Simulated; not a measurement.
# InAg2Tm, r2SCAN: a self-consistent calculation at fixed positions

Program: an electronic-structure code (development build), plane waves with its own PAW datasets. The cell matches entry 1509654 of the Crystallography Open Database, at 0.969 times its volume per atom.

## Input

Lengths are in Å, energies in eV and positions fractional. Keys for the starting density, mixing and convergence are left out.

```yaml
crystal:
  lattice:
    - [0.0, 3.39808387, 3.39808387]
    - [3.39808387, 0.0, 3.39808387]
    - [3.39808387, 3.39808387, 0.0]
  atoms:
    - { symbol: In, position: [0.0, 0.0, 0.0] }
    - { symbol: Ag, position: [0.25, 0.25, 0.25] }
    - { symbol: Ag, position: [0.75, 0.75, 0.75] }
    - { symbol: Tm, position: [0.5, 0.5, 0.5] }
kpoints:
  mp_grid: { grid: [5, 5, 5], shift: [0.0, 0.0, 0.0] }
magnetization:
  spin_polarized: false
scf:
  occupations: { method: tetrahedron }
hamiltonian:
  pseudopotentials: { kind: paw }
  xc: r2scan
basis:
  ecutwfc: 500
```

## Result

- Free energy: -33742.7684 eV per cell, -8435.6921 eV per atom (its zero depends on the PAW datasets)
- Valence electrons: 74
- k-points at the start of the run: 63 (the crystal's symmetry wasn't imposed)
- Spin: not polarised

Electrons near each atom are the smooth valence density's integral over a sphere (radii in Å: In 1.40, Ag 1.40, Tm 1.40). The spheres may overlap, only waves up to 11 Å⁻¹ are summed, and the values aren't ionic charges.

| Atom | Electrons |
|---|---|
| In 1 | 11.54 |
| Ag 2 | 18.17 |
| Ag 3 | 18.17 |
| Tm 4 | 21.00 |

Long-wave Fourier components of the smooth valence density, as the integral over the cell of the density times exp(-iG·r), in electrons:

| h k l | d, Å | Re | Im |
|---|---|---|---|
| 0 0 1 | 3.924 | -8.73 | 0.00 |
| 0 1 0 | 3.924 | -8.73 | 0.00 |
| 1 0 0 | 3.924 | -8.73 | 0.00 |
| 1 1 1 | 3.924 | -8.73 | 0.00 |
| 0 1 1 | 3.398 | -2.22 | 0.00 |
| 1 0 1 | 3.398 | -2.22 | 0.00 |
| 1 1 0 | 3.398 | -2.22 | 0.00 |
| 1 2 1 | 2.403 | 40.4 | 0.00 |
| 2 1 1 | 2.403 | 40.4 | 0.00 |
| 0 1 -1 | 2.403 | 40.4 | 0.00 |
| 1 0 -1 | 2.403 | 40.4 | 0.00 |
| 1 1 2 | 2.403 | 40.4 | 0.00 |
| 1 -1 0 | 2.403 | 40.4 | 0.00 |
| 1 2 2 | 2.049 | -7.07 | 0.00 |

A later search on this cell and these settings reached a state 2.3 meV per atom lower, so the state above isn't the ground state. Spin polarisation was switched off, and a magnetic state may lie much lower.
